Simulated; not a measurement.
# Se4In4, PBE: a self-consistent calculation at fixed positions

Program: an electronic-structure code (development build), plane waves with its own PAW datasets. The cell is strained, with displaced atoms. It was generated, and needn't be a real material.

## Input

Lengths are in Å, energies in eV and positions fractional. Keys for the starting density, mixing and convergence are left out.

```yaml
crystal:
  lattice:
    - [6.355572, 3.753175, -0.043237]
    - [-1.937096, 3.438932, 0.036577]
    - [2.035551, 1.290969, 8.449051]
  atoms:
    - { symbol: Se, position: [0.355922, 0.018158, 0.854348] }
    - { symbol: Se, position: [0.858301, 0.513357, 0.859576] }
    - { symbol: In, position: [0.032367, 0.026935, 0.00313] }
    - { symbol: In, position: [0.527236, 0.482624, 0.990283] }
    - { symbol: Se, position: [0.198755, 0.026617, 0.488791] }
    - { symbol: Se, position: [0.659503, 0.505081, 0.496569] }
    - { symbol: In, position: [0.392373, 0.415896, 0.347679] }
    - { symbol: In, position: [0.864168, 0.981833, 0.353656] }
kpoints:
  mp_grid: { grid: [3, 5, 2], shift: [0.0, 0.0, 0.0] }
magnetization:
  spin_polarized: false
scf:
  occupations: { method: fermi_dirac }
  lower_state_search: "off"
hamiltonian:
  pseudopotentials: { kind: paw }
  xc: pbe
basis:
  ecutwfc: 420
```

## Result

- Free energy: -44269.8014 eV per cell, -5533.7252 eV per atom (its zero depends on the PAW datasets)
- Energy extrapolated to zero smearing: -44269.7939 eV per cell
- Valence electrons: 116
- k-points at the start of the run: 16
- Spin: not polarised

Electrons near each atom are the smooth valence density's integral over a sphere (radii in Å: Se 1.40, In 1.40). The spheres may overlap, only waves up to 11 Å⁻¹ are summed, and the values aren't ionic charges.

| Atom | Electrons |
|---|---|
| Se 1 | 15.06 |
| Se 2 | 15.04 |
| In 3 | 11.46 |
| In 4 | 11.47 |
| Se 5 | 15.14 |
| Se 6 | 15.04 |
| In 7 | 11.62 |
| In 8 | 11.42 |

Long-wave Fourier components of the smooth valence density, as its integral over the cell times exp(-iG·r), in electrons:

| h k l | d, Å | Re | Im |
|---|---|---|---|
| 0 0 1 | 8.462 | -1.69 | 3.60 |
| 1 0 0 | 7.109 | -4.58 | -0.64 |
| 1 0 1 | 6.346 | 4.50 | 0.56 |
| 1 0 -1 | 4.841 | 3.40 | 0.17 |
| 0 0 2 | 4.231 | 33.1 | 46.4 |
| 1 0 2 | 4.159 | -1.94 | -2.69 |
| 0 1 0 | 3.946 | 0.89 | -8.23 |
| 2 0 1 | 3.645 | 22.0 | 13.0 |
| 0 1 1 | 3.602 | -3.69 | -0.82 |
| 2 0 0 | 3.555 | -3.43 | 16.2 |
| 0 1 -1 | 3.551 | 1.44 | 2.72 |
| 1 1 0 | 3.472 | 15.6 | -27.9 |
| 1 -1 0 | 3.429 | 30.4 | -35.8 |
| 1 1 1 | 3.392 | 17.3 | -19.9 |

This state isn't known to be the ground state.
